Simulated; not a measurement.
# Co2La2Ge2, LDA with spin-orbit coupling: a self-consistent calculation at fixed positions

Program: an electronic-structure code (development build), plane waves with its own PAW datasets. The cell is strained, with displaced atoms. It was generated, and needn't be a real material.

## Input

Lengths are in Å, energies in eV and positions fractional. Keys for the starting density, mixing and convergence are left out.

```yaml
crystal:
  lattice:
    - [4.209451, -0.00218, -0.0005]
    - [-0.00218, 4.217629, 0.000495]
    - [-0.000837, 0.00083, 7.047735]
  atoms:
    - { symbol: Co, position: [0.993693, 0.99457, 0.000938], spin: 3, spin_axis: [1.0, 0.0, 0.0] }
    - { symbol: Co, position: [0.494977, 0.502398, 0.990732], spin: 3, spin_axis: [-0.5, 0.86602, 0.0] }
    - { symbol: La, position: [0.001794, 0.506527, 0.337991] }
    - { symbol: La, position: [0.495732, 0.989667, 0.671437] }
    - { symbol: Ge, position: [0.995323, 0.5014, 0.816642] }
    - { symbol: Ge, position: [0.482341, 0.999037, 0.169832] }
kpoints:
  mp_grid: { grid: [4, 4, 3], shift: [0.0, 0.0, 0.5] }
magnetization:
  noncollinear: true
  spin_orbit: true
scf:
  occupations: { method: fermi_dirac }
hamiltonian:
  pseudopotentials: { kind: paw_fr }
  xc: lda
basis:
  ecutwfc: 420
```

## Result

- Free energy: -30723.5974 eV per cell, -5120.5996 eV per atom (its zero depends on the PAW datasets)
- Energy extrapolated to zero smearing: -30723.4964 eV per cell
- Valence electrons: 84
- k-points at the start of the run: 48
- Spin: spinor wavefunctions
- Total spin moment of the cell: about (0.3, 0.6, 0.0) μB

Electrons near each atom are the smooth valence density's integral over a sphere (radii in Å: Co 1.39, La 1.40, Ge 1.40). The spheres may overlap, only waves up to 11 Å⁻¹ are summed, and the values aren't ionic charges. The spin moments are the program's own, under a smooth weight round each atom that overlaps its neighbours', so an atom can show some of a neighbour's spin and they needn't add up to the total.

| Atom | Electrons | Spin moment (x, y, z), μB |
|---|---|---|
| Co 1 | 16.77 | 0.17, 0.30, 0.00 |
| Co 2 | 16.77 | 0.17, 0.30, 0.00 |
| La 3 | 8.26 | 0.00, 0.00, 0.00 |
| La 4 | 8.28 | 0.00, 0.00, 0.00 |
| Ge 5 | 13.23 | 0.00, 0.00, 0.00 |
| Ge 6 | 13.22 | 0.00, 0.00, 0.00 |

Long-wave Fourier components of the smooth valence density, as the integral over the cell of the density times exp(-iG·r), in electrons:

| h k l | d, Å | Re | Im |
|---|---|---|---|
| 0 0 1 | 7.048 | 34.7 | 1.60 |
| 0 1 0 | 4.218 | -0.01 | 1.56 |
| 1 0 0 | 4.209 | 0.06 | -1.06 |
| 0 1 1 | 3.619 | 0.94 | -10.4 |
| 0 1 -1 | 3.619 | 1.26 | 11.4 |
| 1 0 -1 | 3.614 | 0.19 | -9.27 |
| 1 0 1 | 3.614 | -2.26 | 8.80 |
| 0 0 2 | 3.524 | 8.96 | 0.63 |
| 1 -1 0 | 2.981 | -1.95 | -0.70 |
| 1 1 0 | 2.978 | -1.93 | -0.35 |
| 1 -1 -1 | 2.746 | 20.1 | -0.13 |
| 1 -1 1 | 2.745 | 18.5 | 0.16 |
| 1 1 -1 | 2.743 | 19.6 | 0.41 |
| 1 1 1 | 2.743 | 18.9 | 0.68 |

This state isn't known to be the ground state.
